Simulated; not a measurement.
# ZrInAu2, a composed functional: a self-consistent calculation at fixed positions

Program: an electronic-structure code (development build), plane waves with its own PAW datasets. The cell is strained, with displaced atoms. It was generated, and needn't be a real material.

## Input

Lengths are in Å, energies in eV and positions fractional. Keys for the starting density, mixing and convergence are left out.

```yaml
crystal:
  lattice:
    - [-0.025724, 3.284336, 3.402056]
    - [3.279673, 0.041831, 3.334501]
    - [3.354515, 3.291623, -0.033011]
  atoms:
    - { symbol: Zr, position: [0.498384, 0.500002, 0.50247] }
    - { symbol: In, position: [0.997275, 0.988627, 0.002126] }
    - { symbol: Au, position: [0.249082, 0.242318, 0.247586] }
    - { symbol: Au, position: [0.755008, 0.73352, 0.756104] }
kpoints:
  mp_grid: { grid: [3, 3, 3], shift: [0, 0, 0] }
magnetization:
  spin_polarized: false
scf:
  occupations: { method: fermi_dirac }
hamiltonian:
  pseudopotentials: { kind: paw }
  xc:
    exchange: pbe
    correlation: pbe
    exx: { coeff: 0.333, omega: 0.155 }
basis:
  ecutwfc: 420
```

## Result

The hybrid ran on the mesh above. Its free energy and density were then corrected to a 5×5×5 mesh, by adding the change that a PBE run showed between the two meshes.

- Free energy: -36098.4442 eV per cell, -9024.6110 eV per atom (its zero depends on the PAW datasets)
- Valence electrons: 63
- k-points at the start of the run: 14
- Spin: not polarised

Electrons near each atom are the smooth valence density's integral over a sphere (radii in Å: Zr 1.40, In 1.40, Au 1.40). The spheres may overlap, only waves up to 11 Å⁻¹ are summed, and the values aren't ionic charges.

| Atom | Electrons |
|---|---|
| Zr 1 | 9.93 |
| In 2 | 11.59 |
| Au 3 | 18.08 |
| Au 4 | 18.07 |

Long-wave Fourier components of the smooth valence density, as its integral over the cell times exp(-iG·r), in electrons:

| h k l | d, Å | Re | Im |
|---|---|---|---|
| 0 0 1 | 3.884 | 2.38 | -0.01 |
| 1 0 0 | 3.872 | 2.15 | 0.07 |
| 1 1 1 | 3.835 | 1.12 | 0.70 |
| 0 1 0 | 3.770 | 0.87 | 0.59 |
| 1 1 0 | 3.384 | -10.9 | -0.83 |
| 0 1 1 | 3.329 | -10.8 | -1.28 |
| 1 0 1 | 3.267 | -10.7 | 0.61 |
| 1 0 -1 | 2.409 | 28.9 | 0.27 |
| 2 1 1 | 2.363 | 28.1 | 1.26 |
| 1 1 2 | 2.349 | 27.9 | 0.99 |
| 1 2 1 | 2.338 | 27.5 | 3.09 |
| 0 1 -1 | 2.338 | 27.6 | 2.12 |
| 1 -1 0 | 2.314 | 27.3 | -1.83 |
| 2 1 0 | 2.051 | 1.48 | 0.45 |

This state isn't known to be the ground state.
